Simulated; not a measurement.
# RbF3V, PBE +U: a self-consistent calculation at fixed positions

Program: an electronic-structure code (development build), plane waves with its own PAW datasets. The cell is strained, with displaced atoms. It was generated, and needn't be a real material.

## Input

Lengths are in Å, energies in eV and positions fractional. Keys for the starting density, mixing and convergence are left out.

```yaml
crystal:
  lattice:
    - [4.201388, 0.054592, -0.068271]
    - [0.054592, 4.117374, 0.069948]
    - [-0.068271, 0.069948, 4.111981]
  atoms:
    - { symbol: Rb, position: [0.99383, 0.009632, 0.012505] }
    - { symbol: F, position: [0.483872, 0.498935, 0.997695] }
    - { symbol: F, position: [0.986486, 0.487374, 0.530405] }
    - { symbol: F, position: [0.495749, 0.00826, 0.514245] }
    - { symbol: V, position: [0.528474, 0.518931, 0.498784] }
kpoints:
  mp_grid: { grid: [4, 5, 5], shift: [0.0, 0.0, 0.5] }
magnetization:
  spin_polarized: true
scf:
  occupations: { method: fermi_dirac }
hamiltonian:
  pseudopotentials: { kind: paw }
  xc: pbe
  hubbard:
    projectors: all-electron-ortho-atomic
    sites: [{ species: V, l: d, u: 2.77, j: 0.54 }]
    double_counting: amf
basis:
  ecutwfc: 420
```

## Result

- Free energy: -8610.7157 eV per cell, -1722.1431 eV per atom (its zero depends on the PAW datasets)
- Energy extrapolated to zero smearing: -8610.7157 eV per cell
- Valence electrons: 43
- k-points at the start of the run: 51
- Spin: collinear
- Total spin moment of the cell: about -1.0 μB

Electrons near each atom are the smooth valence density's integral over a sphere (radii in Å: Rb 1.40, F 0.96, V 1.40). The spheres may overlap, only waves up to 11 Å⁻¹ are summed, and the values aren't ionic charges. The spin moments are the program's own, from other spheres that don't overlap.

| Atom | Electrons | Spin moment, μB |
|---|---|---|
| Rb 1 | 7.50 | 0.00 |
| F 2 | 6.74 | -0.02 |
| F 3 | 6.75 | -0.01 |
| F 4 | 6.75 | -0.02 |
| V 5 | 12.43 | -0.69 |

Eigenvalues of the Hubbard occupation matrices (spin up; spin down):

- V 5 3d: 0.04 0.05 0.12 0.12 0.99; 0.04 0.11 0.11 0.99 0.99

Long-wave Fourier components of the smooth valence density, as its integral over the cell times exp(-iG·r), in electrons:

| h k l | d, Å | Re | Im |
|---|---|---|---|
| 1 0 0 | 4.199 | -10.3 | 1.75 |
| 0 1 0 | 4.114 | -10.3 | -0.03 |
| 0 0 1 | 4.109 | -10.3 | 1.31 |
| 1 0 -1 | 2.987 | 7.02 | -2.43 |
| 1 1 0 | 2.979 | 6.65 | -2.73 |
| 0 1 1 | 2.959 | 6.88 | -1.45 |
| 1 -1 0 | 2.900 | 6.72 | -0.05 |
| 1 0 1 | 2.888 | 6.66 | -1.96 |
| 0 1 -1 | 2.858 | 6.38 | 0.32 |
| 1 -1 -1 | 2.424 | 10.0 | 3.15 |
| 1 1 1 | 2.413 | 10.4 | 1.68 |
| 1 1 -1 | 2.410 | 10.2 | 4.76 |
| 1 -1 1 | 2.318 | 9.63 | 0.02 |
| 2 0 0 | 2.099 | 20.4 | -0.20 |

This state isn't known to be the ground state.
